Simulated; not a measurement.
# N8Cd4Ge4, r2SCAN: a self-consistent calculation at fixed positions

Program: an electronic-structure code (development build), plane waves with its own PAW datasets. The cell is a known structure type with other elements put in, at an estimated volume. It was generated, and needn't be a real material.

## Input

Lengths are in Å, energies in eV and positions fractional. Keys for the starting density, mixing and convergence are left out.

```yaml
crystal:
  lattice:
    - [5.797343, 0.0, 0.0]
    - [0.0, 6.846477, 0.0]
    - [0.0, 0.0, 5.520975]
  atoms:
    - { symbol: "N", position: [0.07, 0.115, 0.365] }
    - { symbol: "N", position: [0.93, 0.885, 0.865] }
    - { symbol: "N", position: [0.43, 0.615, 0.865] }
    - { symbol: "N", position: [0.57, 0.385, 0.365] }
    - { symbol: Cd, position: [0.083, 0.62, 0.0] }
    - { symbol: Cd, position: [0.917, 0.38, 0.5] }
    - { symbol: Cd, position: [0.417, 0.12, 0.5] }
    - { symbol: Cd, position: [0.583, 0.88, 0.0] }
    - { symbol: Ge, position: [0.083, 0.125, 0.0] }
    - { symbol: Ge, position: [0.917, 0.875, 0.5] }
    - { symbol: Ge, position: [0.417, 0.625, 0.5] }
    - { symbol: Ge, position: [0.583, 0.375, 0.0] }
    - { symbol: "N", position: [0.095, 0.64, 0.385] }
    - { symbol: "N", position: [0.905, 0.36, 0.885] }
    - { symbol: "N", position: [0.405, 0.14, 0.885] }
    - { symbol: "N", position: [0.595, 0.86, 0.385] }
kpoints:
  mp_grid: { grid: [3, 3, 3], shift: [0.5, 0.5, 0.5] }
magnetization:
  spin_polarized: false
scf:
  occupations: { method: fermi_dirac }
  lower_state_search: "off"
hamiltonian:
  pseudopotentials: { kind: paw }
  xc: r2scan
basis:
  ecutwfc: 500
```

## Result

- Free energy: -53361.0723 eV per cell, -3335.0670 eV per atom (its zero depends on the PAW datasets)
- Energy extrapolated to zero smearing: -53361.0723 eV per cell
- Valence electrons: 176
- k-points at the start of the run: 8
- Spin: not polarised

Electrons near each atom are the smooth valence density's integral over a sphere (radii in Å: N 1.02, Cd 1.40, Ge 1.40). The spheres may overlap, only waves up to 11 Å⁻¹ are summed, and the values aren't ionic charges.

| Atom | Electrons |
|---|---|
| N 1 | 4.88 |
| N 2 | 4.88 |
| N 3 | 4.88 |
| N 4 | 4.88 |
| Cd 5 | 19.08 |
| Cd 6 | 19.08 |
| Cd 7 | 19.08 |
| Cd 8 | 19.08 |
| Ge 9 | 13.31 |
| Ge 10 | 13.31 |
| Ge 11 | 13.31 |
| Ge 12 | 13.31 |
| N 13 | 4.90 |
| N 14 | 4.90 |
| N 15 | 4.90 |
| N 16 | 4.90 |

Long-wave Fourier components of the smooth valence density, as its integral over the cell times exp(-iG·r), in electrons:

| h k l | d, Å | Re | Im |
|---|---|---|---|
| 1 1 0 | 4.424 | -11.0 | 0.00 |
| 1 -1 0 | 4.424 | -11.0 | 0.00 |
| 0 1 1 | 4.298 | 0.22 | 10.2 |
| 0 1 -1 | 4.298 | -0.22 | 10.2 |
| 1 1 1 | 3.453 | -0.11 | 6.00 |
| 1 1 -1 | 3.453 | 0.11 | 6.00 |
| 1 -1 1 | 3.453 | -0.11 | 6.00 |
| 1 -1 -1 | 3.453 | 0.11 | 6.00 |
| 0 2 0 | 3.423 | 2.74 | 0.00 |
| 1 2 0 | 2.948 | -58.7 | 0.00 |
| 1 -2 0 | 2.948 | 58.7 | 0.00 |
| 2 0 0 | 2.899 | 59.0 | 0.00 |
| 0 0 2 | 2.760 | 87.2 | 25.7 |
| 2 1 0 | 2.669 | 10.4 | 0.00 |

This state isn't known to be the ground state.
